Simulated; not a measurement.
# Ni6Hf2B8, r2SCAN: a self-consistent calculation at fixed positions

Program: an electronic-structure code (development build), plane waves with its own PAW datasets. The cell is a known structure type with other elements put in, then strained and with its atoms displaced. It was generated, and needn't be a real material.

## Input

Lengths are in Å, energies in eV and positions fractional. Keys for the starting density, mixing and convergence are left out.

```yaml
crystal:
  lattice:
    - [7.1935, -0.109395, -0.04186]
    - [-3.691489, 6.318958, 0.02392]
    - [-0.019339, 0.001595, 3.309502]
  atoms:
    - { symbol: Ni, position: [0.053612, 0.346873, 0.20416] }
    - { symbol: Ni, position: [0.75341, 0.0822, 0.739637] }
    - { symbol: Ni, position: [0.685516, 0.773668, 0.273589] }
    - { symbol: Ni, position: [0.935867, 0.658261, 0.69881] }
    - { symbol: Ni, position: [0.266873, 0.91609, 0.206484] }
    - { symbol: Ni, position: [0.340494, 0.28472, 0.759998] }
    - { symbol: Hf, position: [0.355023, 0.671, 0.767436] }
    - { symbol: Hf, position: [0.671526, 0.316413, 0.267009] }
    - { symbol: B, position: [0.992244, 0.017651, 0.9734] }
    - { symbol: B, position: [0.996178, 0.009608, 0.482405] }
    - { symbol: B, position: [0.376432, 0.444856, 0.271268] }
    - { symbol: B, position: [0.95788, 0.408377, 0.767624] }
    - { symbol: B, position: [0.57449, 0.955581, 0.261373] }
    - { symbol: B, position: [0.593162, 0.540687, 0.757425] }
    - { symbol: B, position: [0.039674, 0.5862, 0.274174] }
    - { symbol: B, position: [0.432323, 0.036933, 0.796736] }
kpoints:
  mp_grid: { grid: [3, 3, 5], shift: [0.5, 0.5, 0.5] }
magnetization:
  spin_polarized: false
scf:
  occupations: { method: fermi_dirac }
  lower_state_search: "off"
hamiltonian:
  pseudopotentials: { kind: paw }
  xc: r2scan
basis:
  ecutwfc: 500
```

## Result

- Free energy: -67791.6278 eV per cell, -4236.9767 eV per atom (its zero depends on the PAW datasets)
- Energy extrapolated to zero smearing: -67791.4773 eV per cell
- Valence electrons: 184
- k-points at the start of the run: 23
- Spin: not polarised

Electrons near each atom are the smooth valence density's integral over a sphere (radii in Å: Ni 1.38, Hf 1.40, B 1.15). The spheres may overlap, only waves up to 11 Å⁻¹ are summed, and the values aren't ionic charges.

| Atom | Electrons |
|---|---|
| Ni 1 | 18.87 |
| Ni 2 | 18.65 |
| Ni 3 | 18.39 |
| Ni 4 | 18.45 |
| Ni 5 | 18.46 |
| Ni 6 | 18.52 |
| Hf 7 | 24.47 |
| Hf 8 | 24.43 |
| B 9 | 3.17 |
| B 10 | 3.15 |
| B 11 | 3.17 |
| B 12 | 3.63 |
| B 13 | 3.36 |
| B 14 | 3.19 |
| B 15 | 3.57 |
| B 16 | 3.35 |

Long-wave Fourier components of the smooth valence density, as its integral over the cell times exp(-iG·r), in electrons:

| h k l | d, Å | Re | Im |
|---|---|---|---|
| 1 -1 0 | 6.319 | -18.1 | 7.96 |
| 0 1 0 | 6.262 | -10.7 | -0.75 |
| 1 0 0 | 6.156 | -9.76 | 4.45 |
| 1 -2 0 | 3.659 | 3.89 | -1.53 |
| 2 -1 0 | 3.595 | -5.84 | -4.71 |
| 1 1 0 | 3.564 | 2.76 | 3.84 |
| 0 0 1 | 3.309 | 1.45 | 0.53 |
| 2 -2 0 | 3.160 | -28.6 | 7.76 |
| 0 2 0 | 3.131 | -34.9 | 8.64 |
| 2 0 0 | 3.078 | -28.7 | 10.2 |
| 1 -1 -1 | 2.945 | 9.91 | -1.79 |
| 0 1 1 | 2.927 | -8.72 | -9.48 |
| 1 0 -1 | 2.927 | -16.2 | -9.86 |
| 0 1 -1 | 2.925 | 13.4 | 1.00 |

This state isn't known to be the ground state.
